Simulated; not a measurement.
# Li, revPBE: a self-consistent calculation at fixed positions

Program: an electronic-structure code (development build), plane waves with its own PAW datasets. The system is an isolated atom, molecule or cluster in a periodic box.

## Input

Lengths are in Å, energies in eV and positions fractional. Keys for the starting density, mixing and convergence are left out.

```yaml
crystal:
  lattice:
    - [11.735308, 0.0, 0.0]
    - [0.0, 11.660459, 0.0]
    - [0.0, 0.0, 8.418732]
  atoms:
    - { symbol: Li, position: [0.10341, 0.768996, 0.238649] }
kpoints:
  mp_grid: { grid: [1, 1, 1], shift: [0.0, 0.0, 0.0] }
magnetization:
  spin_polarized: false
scf:
  occupations: { method: fermi_dirac }
  lower_state_search: "off"
hamiltonian:
  pseudopotentials: { kind: paw }
  xc: revpbe
basis:
  ecutwfc: 420
```

## Result

- Free energy: -203.6496 eV per cell, -203.6496 eV per atom (its zero depends on the PAW datasets)
- Energy extrapolated to zero smearing: -203.5803 eV per cell
- Valence electrons: 3
- k-points at the start of the run: 1
- Spin: not polarised

Electrons near each atom are the smooth valence density's integral over a sphere (radii in Å: Li 1.40). The spheres may overlap, only waves up to 11 Å⁻¹ are summed, and the values aren't ionic charges.

| Atom | Electrons |
|---|---|
| Li 1 | 2.19 |

Long-wave Fourier components of the smooth valence density, as its integral over the cell times exp(-iG·r), in electrons:

| h k l | d, Å | Re | Im |
|---|---|---|---|
| 1 0 0 | 11.735 | 2.20 | -1.67 |
| 0 1 0 | 11.661 | 0.33 | 2.74 |
| 0 0 1 | 8.419 | 0.18 | -2.56 |
| 1 1 0 | 8.271 | 1.79 | 1.85 |
| 1 -1 0 | 8.271 | -1.31 | -2.23 |
| 1 0 1 | 6.841 | -1.33 | -2.03 |
| 1 0 -1 | 6.841 | 1.60 | 1.82 |
| 0 1 1 | 6.826 | 2.42 | -0.12 |
| 0 1 -1 | 6.826 | -2.38 | 0.46 |
| 1 1 1 | 5.900 | 1.77 | -1.49 |
| 1 1 -1 | 5.900 | -1.54 | 1.72 |
| 1 -1 1 | 5.900 | -2.07 | 1.02 |
| 1 -1 -1 | 5.900 | 1.91 | -1.31 |
| 2 0 0 | 5.868 | 0.62 | -2.24 |

This state isn't known to be the ground state.
